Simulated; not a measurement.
# Si4O8, r2SCAN: a self-consistent calculation at fixed positions

Program: an electronic-structure code (development build), plane waves with its own PAW datasets. The cell is strained, with displaced atoms. It was generated, and needn't be a real material.

## Input

Lengths are in Å, energies in eV and positions fractional. Keys for the starting density, mixing and convergence are left out.

```yaml
crystal:
  lattice:
    - [4.323573, 0.006076, -0.027125]
    - [0.006076, 4.29484, -0.014064]
    - [-0.034624, -0.017952, 5.48181]
  atoms:
    - { symbol: Si, position: [0.922202, 0.007402, 0.02325] }
    - { symbol: Si, position: [0.974258, 0.080169, 0.486123] }
    - { symbol: Si, position: [0.486045, 0.479404, 0.250062] }
    - { symbol: Si, position: [0.473802, 0.506853, 0.736837] }
    - { symbol: O, position: [0.305957, 0.323221, 0.003224] }
    - { symbol: O, position: [0.302129, 0.322654, 0.520118] }
    - { symbol: O, position: [0.170797, 0.83217, 0.245651] }
    - { symbol: O, position: [0.219823, 0.77747, 0.736168] }
    - { symbol: O, position: [0.656324, 0.687833, 0.970856] }
    - { symbol: O, position: [0.688929, 0.679544, 0.526798] }
    - { symbol: O, position: [0.850914, 0.205273, 0.22481] }
    - { symbol: O, position: [0.764995, 0.178689, 0.766582] }
kpoints:
  mp_grid: { grid: [4, 4, 4], shift: [0.5, 0.0, 0.0] }
magnetization:
  spin_polarized: false
scf:
  occupations: { method: fermi_dirac }
  lower_state_search: "off"
hamiltonian:
  pseudopotentials: { kind: paw }
  xc: r2scan
basis:
  ecutwfc: 500
```

## Result

- Free energy: -7110.3221 eV per cell, -592.5268 eV per atom (its zero depends on the PAW datasets)
- Energy extrapolated to zero smearing: -7110.3221 eV per cell
- Valence electrons: 64
- k-points at the start of the run: 32
- Spin: not polarised

Electrons near each atom are the smooth valence density's integral over a sphere (radii in Å: Si 1.40, O 0.95). The spheres may overlap, only waves up to 11 Å⁻¹ are summed, and the values aren't ionic charges.

| Atom | Electrons |
|---|---|
| Si 1 | 6.91 |
| Si 2 | 5.42 |
| Si 3 | 5.04 |
| Si 4 | 8.09 |
| O 5 | 5.95 |
| O 6 | 6.07 |
| O 7 | 5.87 |
| O 8 | 5.91 |
| O 9 | 5.98 |
| O 10 | 5.89 |
| O 11 | 6.26 |
| O 12 | 5.94 |

Long-wave Fourier components of the smooth valence density, as its integral over the cell times exp(-iG·r), in electrons:

| h k l | d, Å | Re | Im |
|---|---|---|---|
| 0 0 1 | 5.481 | 1.05 | 2.18 |
| 1 0 0 | 4.323 | -1.53 | -0.57 |
| 0 1 0 | 4.295 | -1.94 | -0.60 |
| 1 0 -1 | 3.416 | 0.70 | 6.41 |
| 0 1 -1 | 3.391 | 3.09 | 1.03 |
| 1 0 1 | 3.374 | -1.74 | -3.73 |
| 0 1 1 | 3.370 | -1.37 | -3.07 |
| 1 1 0 | 3.051 | 9.09 | -0.27 |
| 1 -1 0 | 3.043 | 7.85 | 3.24 |
| 0 0 2 | 2.741 | -0.36 | -2.84 |
| 1 1 -1 | 2.681 | 3.33 | 1.40 |
| 1 -1 -1 | 2.665 | 0.66 | 2.85 |
| 1 -1 1 | 2.656 | -1.71 | 0.59 |
| 1 1 1 | 2.651 | -0.84 | -1.18 |

This state isn't known to be the ground state.
